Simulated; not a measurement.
# Ag2Se2K2CaB6, r2SCAN: a self-consistent calculation at fixed positions

Program: an electronic-structure code (development build), plane waves with its own PAW datasets. The cell is a stack of two films. It was generated, and needn't be a real material.

## Input

Lengths are in Å, energies in eV and positions fractional. Keys for the starting density, mixing and convergence are left out.

```yaml
crystal:
  lattice:
    - [4.455109, -0.074428, 0.034105]
    - [-0.074428, 4.436908, 0.013928]
    - [0.098691, 0.040306, 12.412522]
  atoms:
    - { symbol: Ag, position: [0.538692, 0.483282, 0.323187] }
    - { symbol: Ag, position: [0.055131, 0.968766, 0.331294] }
    - { symbol: Se, position: [0.517658, 0.96757, 0.475745] }
    - { symbol: Se, position: [0.042169, 0.484135, 0.190604] }
    - { symbol: K, position: [0.542503, 0.981972, 0.10608] }
    - { symbol: K, position: [0.032566, 0.468354, 0.554976] }
    - { symbol: Ca, position: [0.280315, 0.36223, 0.862559] }
    - { symbol: B, position: [0.792055, 0.146089, 0.702017] }
    - { symbol: B, position: [0.777398, 0.565772, 0.708724] }
    - { symbol: B, position: [0.771707, 0.867073, 0.785697] }
    - { symbol: B, position: [0.79469, 0.837637, 0.91857] }
    - { symbol: B, position: [0.08405, 0.865631, 0.699242] }
    - { symbol: B, position: [0.484422, 0.845302, 0.698585] }
kpoints:
  mp_grid: { grid: [4, 4, 2], shift: [0.5, 0.5, 0.5] }
magnetization:
  spin_polarized: false
scf:
  occupations: { method: fermi_dirac }
  lower_state_search: "off"
hamiltonian:
  pseudopotentials: { kind: paw }
  xc: r2scan
total_charge: 2
basis:
  ecutwfc: 500
```

## Result

- Free energy: -32021.3593 eV per cell, -2463.1815 eV per atom (its zero depends on the PAW datasets)
- Energy extrapolated to zero smearing: -32021.2510 eV per cell
- Valence electrons: 114
- k-points at the start of the run: 16
- Spin: not polarised

Electrons near each atom are the smooth valence density's integral over a sphere (radii in Å: Ag 1.40, Se 1.40, K 1.40, Ca 1.40, B 1.15). The spheres may overlap, only waves up to 11 Å⁻¹ are summed, and the values aren't ionic charges.

| Atom | Electrons |
|---|---|
| Ag 1 | 17.84 |
| Ag 2 | 17.84 |
| Se 3 | 14.75 |
| Se 4 | 14.81 |
| K 5 | 7.85 |
| K 6 | 8.02 |
| Ca 7 | 8.18 |
| B 8 | 3.05 |
| B 9 | 3.08 |
| B 10 | 3.75 |
| B 11 | 2.39 |
| B 12 | 2.99 |
| B 13 | 2.97 |

Long-wave Fourier components of the smooth valence density, as its integral over the cell times exp(-iG·r), in electrons:

| h k l | d, Å | Re | Im |
|---|---|---|---|
| 0 0 1 | 12.411 | -22.4 | -29.7 |
| 0 0 2 | 6.206 | -19.0 | 16.1 |
| 1 0 0 | 4.453 | -0.45 | -3.25 |
| 0 1 0 | 4.435 | -0.65 | 2.56 |
| 1 0 1 | 4.212 | 2.63 | -4.96 |
| 0 1 1 | 4.185 | -8.38 | 0.35 |
| 1 0 -1 | 4.170 | 8.55 | 0.73 |
| 0 1 -1 | 4.167 | -9.91 | -8.88 |
| 0 0 3 | 4.137 | -0.11 | 1.99 |
| 1 0 2 | 3.645 | -11.1 | -8.52 |
| 0 1 2 | 3.620 | 18.5 | 7.26 |
| 0 1 -2 | 3.597 | 15.9 | -5.86 |
| 1 0 -2 | 3.591 | -20.3 | 12.0 |
| 1 -1 0 | 3.196 | -0.93 | 3.78 |

This state isn't known to be the ground state.
